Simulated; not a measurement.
# DyGa2, PBE: a self-consistent calculation at fixed positions

Program: an electronic-structure code (development build), plane waves with its own PAW datasets. The cell is a known structure type with other elements put in, then strained and with its atoms displaced. It was generated, and needn't be a real material.

## Input

Lengths are in Å, energies in eV and positions fractional. Keys for the starting density, mixing and convergence are left out.

```yaml
crystal:
  lattice:
    - [1.918894, 3.32128, -0.000217]
    - [-1.917346, 3.320387, -0.001537]
    - [0.001542, -0.001183, 4.47778]
  atoms:
    - { symbol: Dy, position: [0.010639, 0.998083, 0.998987] }
    - { symbol: Ga, position: [0.344418, 0.317229, 0.493878] }
    - { symbol: Ga, position: [0.676879, 0.660004, 0.497419] }
kpoints:
  mp_grid: { grid: [5, 5, 4], shift: [0.0, 0.0, 0.0] }
magnetization:
  spin_polarized: false
scf:
  occupations: { method: fermi_dirac }
  lower_state_search: "off"
hamiltonian:
  pseudopotentials: { kind: paw }
  xc: pbe
basis:
  ecutwfc: 420
```

## Result

- Free energy: -18168.6366 eV per cell, -6056.2122 eV per atom (its zero depends on the PAW datasets)
- Energy extrapolated to zero smearing: -18168.2500 eV per cell
- Valence electrons: 46
- k-points at the start of the run: 51
- Spin: not polarised

Electrons near each atom are the smooth valence density's integral over a sphere (radii in Å: Dy 1.40, Ga 1.40). The spheres may overlap, only waves up to 11 Å⁻¹ are summed, and the values aren't ionic charges.

| Atom | Electrons |
|---|---|
| Dy 1 | 17.95 |
| Ga 2 | 12.72 |
| Ga 3 | 12.72 |

Long-wave Fourier components of the smooth valence density, as its integral over the cell times exp(-iG·r), in electrons:

| h k l | d, Å | Re | Im |
|---|---|---|---|
| 0 0 1 | 4.478 | -5.90 | -0.50 |
| 1 0 0 | 3.323 | 3.85 | -0.26 |
| 0 1 0 | 3.321 | 4.43 | -0.49 |
| 1 1 0 | 3.321 | 3.43 | -0.79 |
| 1 0 1 | 2.669 | 19.9 | -1.03 |
| 0 1 -1 | 2.669 | 19.8 | 0.43 |
| 1 1 -1 | 2.668 | 20.3 | -0.90 |
| 1 0 -1 | 2.668 | 20.2 | -1.67 |
| 1 1 1 | 2.667 | 20.6 | -0.27 |
| 0 1 1 | 2.667 | 19.4 | 0.99 |
| 0 0 2 | 2.239 | 24.8 | 0.94 |
| 1 -1 0 | 1.918 | 21.3 | -2.48 |
| 2 1 0 | 1.918 | 21.4 | -1.83 |
| 1 2 0 | 1.917 | 21.4 | 0.65 |

This state isn't known to be the ground state.
